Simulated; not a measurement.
# Ta2O9SrBa3, PBE: a self-consistent calculation at fixed positions

Program: an electronic-structure code (development build), plane waves with its own PAW datasets. The cell is disordered. It was generated, and needn't be a real material.

## Input

Lengths are in Å, energies in eV and positions fractional. Keys for the starting density, mixing and convergence are left out.

```yaml
crystal:
  lattice:
    - [6.75017, -0.290057, 0.162137]
    - [0.747905, 5.724466, -0.741271]
    - [0.638157, -0.326499, 6.582181]
  atoms:
    - { symbol: Ta, position: [0.585553, 0.339241, 0.337348] }
    - { symbol: Ta, position: [0.21428, 0.594361, 0.000205] }
    - { symbol: O, position: [0.01024, 0.824277, 0.289188] }
    - { symbol: O, position: [0.439179, 0.884263, 0.880797] }
    - { symbol: O, position: [0.252007, 0.352773, 0.246193] }
    - { symbol: O, position: [0.684909, 0.066475, 0.666772] }
    - { symbol: O, position: [0.465103, 0.300328, 0.018693] }
    - { symbol: O, position: [0.869188, 0.581657, 0.321353] }
    - { symbol: Sr, position: [0.620259, 0.805894, 0.166794] }
    - { symbol: Ba, position: [0.000806, 0.118784, 0.030005] }
    - { symbol: O, position: [0.8414, 0.662401, 0.837012] }
    - { symbol: O, position: [0.681998, 0.414734, 0.935873] }
    - { symbol: O, position: [0.694133, 0.774038, 0.676171] }
    - { symbol: Ba, position: [0.982509, 0.300444, 0.559539] }
    - { symbol: Ba, position: [0.262916, 0.774341, 0.559377] }
kpoints:
  mp_grid: { grid: [3, 3, 3], shift: [0.0, 0.0, 0.5] }
magnetization:
  spin_polarized: false
scf:
  occupations: { method: fermi_dirac }
  lower_state_search: "off"
hamiltonian:
  pseudopotentials: { kind: paw }
  xc: pbe
basis:
  ecutwfc: 420
```

## Result

- Free energy: -46346.0867 eV per cell, -3089.7391 eV per atom (its zero depends on the PAW datasets)
- Energy extrapolated to zero smearing: -46345.9181 eV per cell
- Valence electrons: 120
- k-points at the start of the run: 14
- Spin: not polarised

Electrons near each atom are the smooth valence density's integral over a sphere (radii in Å: Ta 1.40, O 0.95, Sr 1.40, Ba 1.40). The spheres may overlap, only waves up to 11 Å⁻¹ are summed, and the values aren't ionic charges.

| Atom | Electrons |
|---|---|
| Ta 1 | 10.88 |
| Ta 2 | 10.78 |
| O 3 | 5.51 |
| O 4 | 5.44 |
| O 5 | 5.56 |
| O 6 | 5.37 |
| O 7 | 5.44 |
| O 8 | 5.49 |
| Sr 9 | 8.23 |
| Ba 10 | 7.48 |
| O 11 | 5.46 |
| O 12 | 5.43 |
| O 13 | 5.32 |
| Ba 14 | 7.50 |
| Ba 15 | 7.49 |

Long-wave Fourier components of the smooth valence density, as its integral over the cell times exp(-iG·r), in electrons:

| h k l | d, Å | Re | Im |
|---|---|---|---|
| 1 0 0 | 6.670 | -2.99 | 8.93 |
| 0 0 1 | 6.470 | 11.4 | -8.32 |
| 0 1 0 | 5.711 | -12.5 | 6.45 |
| 1 0 1 | 5.002 | -10.6 | -7.34 |
| 0 1 -1 | 4.710 | 3.52 | -7.55 |
| 1 1 0 | 4.583 | 0.02 | 6.44 |
| 1 0 -1 | 4.354 | -0.61 | -5.06 |
| 1 -1 0 | 4.129 | -2.38 | -1.77 |
| 0 1 1 | 3.953 | -11.7 | 11.1 |
| 1 -1 1 | 3.873 | -5.14 | -9.23 |
| 1 1 -1 | 3.822 | -9.55 | 6.73 |
| 1 1 1 | 3.662 | 9.22 | -0.84 |
| 2 0 0 | 3.335 | -3.28 | -9.30 |
| 0 0 2 | 3.235 | -0.40 | 4.31 |

This state isn't known to be the ground state.
